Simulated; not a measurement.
# La2Mg2F8, RPBE: a self-consistent calculation at fixed positions

Program: an electronic-structure code (development build), plane waves with its own PAW datasets. The cell is a known structure type with other elements put in, then strained and with its atoms displaced. It was generated, and needn't be a real material.

## Input

Lengths are in Å, energies in eV and positions fractional. Keys for the starting density, mixing and convergence are left out.

```yaml
crystal:
  lattice:
    - [3.840467, -0.01604, -0.076372]
    - [1.949748, -7.092551, -0.051495]
    - [0.109369, -0.010358, -5.843283]
  atoms:
    - { symbol: La, position: [0.352526, 0.352583, 0.959101] }
    - { symbol: La, position: [0.647029, 0.723131, 0.476647] }
    - { symbol: Mg, position: [0.903832, 0.188013, 0.391229] }
    - { symbol: Mg, position: [0.112433, 0.841163, 0.938645] }
    - { symbol: F, position: [0.834889, 0.314535, 0.687643] }
    - { symbol: F, position: [0.149931, 0.719962, 0.171329] }
    - { symbol: F, position: [0.058648, 0.94965, 0.580203] }
    - { symbol: F, position: [0.969101, 0.065163, 0.056864] }
    - { symbol: F, position: [0.82108, 0.39729, 0.213528] }
    - { symbol: F, position: [0.174359, 0.593898, 0.718873] }
    - { symbol: F, position: [0.439698, 0.180243, 0.415783] }
    - { symbol: F, position: [0.56465, 0.840845, 0.897728] }
kpoints:
  mp_grid: { grid: [5, 3, 3], shift: [0.5, 0.5, 0.5] }
magnetization:
  spin_polarized: false
scf:
  occupations: { method: fermi_dirac, width: 0.0501 }
  lower_state_search: "off"
hamiltonian:
  pseudopotentials: { kind: paw }
  xc: rpbe
basis:
  ecutwfc: 420
```

## Result

- Free energy: -22870.6531 eV per cell, -1905.8878 eV per atom (its zero depends on the PAW datasets)
- Energy extrapolated to zero smearing: -22870.6141 eV per cell
- Valence electrons: 98
- k-points at the start of the run: 23
- Spin: not polarised

Electrons near each atom are the smooth valence density's integral over a sphere (radii in Å: La 1.40, Mg 1.40, F 0.96). The spheres may overlap, only waves up to 11 Å⁻¹ are summed, and the values aren't ionic charges.

| Atom | Electrons |
|---|---|
| La 1 | 8.32 |
| La 2 | 8.28 |
| Mg 3 | 10.46 |
| Mg 4 | 11.86 |
| F 5 | 6.77 |
| F 6 | 6.86 |
| F 7 | 6.77 |
| F 8 | 6.81 |
| F 9 | 6.81 |
| F 10 | 6.78 |
| F 11 | 6.79 |
| F 12 | 6.81 |

Long-wave Fourier components of the smooth valence density, as its integral over the cell times exp(-iG·r), in electrons:

| h k l | d, Å | Re | Im |
|---|---|---|---|
| 0 1 0 | 7.084 | 5.77 | -0.01 |
| 0 0 1 | 5.840 | 2.00 | 0.49 |
| 0 1 1 | 4.514 | -9.48 | 8.25 |
| 0 1 -1 | 4.499 | 9.08 | 10.6 |
| 1 1 0 | 3.712 | 20.6 | -2.01 |
| 1 0 0 | 3.697 | 17.8 | -1.06 |
| 0 2 0 | 3.542 | -18.0 | 7.18 |
| 1 1 1 | 3.189 | 0.18 | 5.15 |
| 1 0 1 | 3.176 | 8.07 | -12.0 |
| 1 1 -1 | 3.080 | 8.23 | 8.34 |
| 1 0 -1 | 3.074 | -3.86 | -7.73 |
| 0 2 1 | 3.033 | -6.36 | 21.3 |
| 0 2 -1 | 3.024 | 14.1 | 10.7 |
| 1 2 0 | 2.991 | 1.86 | -4.72 |

This state isn't known to be the ground state.
